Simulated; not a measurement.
# Rh2F6, PBE: a self-consistent calculation at fixed positions

Program: an electronic-structure code (development build), plane waves with its own PAW datasets. The cell is a known structure type with other elements put in, at an estimated volume. It was generated, and needn't be a real material.

## Input

Lengths are in Å, energies in eV and positions fractional. Keys for the starting density, mixing and convergence are left out.

```yaml
crystal:
  lattice:
    - [0.0, 3.91192862, 3.91192862]
    - [3.91192862, 0.0, 3.91192862]
    - [3.91192862, 3.91192862, 0.0]
  atoms:
    - { symbol: Rh, position: [0.0, 0.0, 0.0], spin: 4.0 }
    - { symbol: Rh, position: [0.5, 0.5, 0.5], spin: 4.0 }
    - { symbol: F, position: [0.75, 0.25, 0.25] }
    - { symbol: F, position: [0.25, 0.75, 0.75] }
    - { symbol: F, position: [0.25, 0.75, 0.25] }
    - { symbol: F, position: [0.75, 0.25, 0.75] }
    - { symbol: F, position: [0.25, 0.25, 0.75] }
    - { symbol: F, position: [0.75, 0.75, 0.25] }
kpoints:
  mp_grid: { grid: [4, 4, 4], shift: [0.0, 0.0, 0.0] }
magnetization:
  spin_polarized: true
scf:
  occupations: { method: fermi_dirac }
hamiltonian:
  pseudopotentials: { kind: paw }
  xc: pbe
basis:
  ecutwfc: 420
```

## Result

- Free energy: -17649.9808 eV per cell, -2206.2476 eV per atom (its zero depends on the PAW datasets)
- Energy extrapolated to zero smearing: -17649.8789 eV per cell
- Valence electrons: 76
- k-points at the start of the run: 8
- Spin: collinear
- Total spin moment of the cell: about 1.7 μB

Electrons near each atom are the smooth valence density's integral over a sphere (radii in Å: Rh 1.40, F 0.96). The spheres may overlap, only waves up to 11 Å⁻¹ are summed, and the values aren't ionic charges. The spin moments are the program's own, from other spheres that don't overlap.

| Atom | Electrons | Spin moment, μB |
|---|---|---|
| Rh 1 | 16.68 | 0.58 |
| Rh 2 | 16.68 | 0.58 |
| F 3 | 6.75 | 0.05 |
| F 4 | 6.75 | 0.05 |
| F 5 | 6.75 | 0.05 |
| F 6 | 6.75 | 0.05 |
| F 7 | 6.75 | 0.05 |
| F 8 | 6.75 | 0.05 |

Long-wave Fourier components of the smooth valence density, as the integral over the cell of the density times exp(-iG·r), in electrons:

| h k l | d, Å | Re | Im |
|---|---|---|---|
| 0 1 1 | 3.912 | 36.9 | 0.00 |
| 1 0 1 | 3.912 | 36.9 | 0.00 |
| 1 1 0 | 3.912 | 36.9 | 0.00 |
| 0 1 -1 | 2.766 | 9.17 | 0.00 |
| 1 0 -1 | 2.766 | 9.17 | 0.00 |
| 1 1 2 | 2.766 | 9.17 | 0.00 |
| 1 2 1 | 2.766 | 9.17 | 0.00 |
| 1 -1 0 | 2.766 | 9.17 | 0.00 |
| 2 1 1 | 2.766 | 9.17 | 0.00 |
| 2 2 2 | 2.259 | -10.9 | 0.00 |
| 0 2 0 | 2.259 | -10.9 | 0.00 |
| 2 0 0 | 2.259 | -10.9 | 0.00 |
| 0 0 2 | 2.259 | -10.9 | 0.00 |
| 0 2 2 | 1.956 | 36.2 | 0.00 |

This state isn't known to be the ground state.
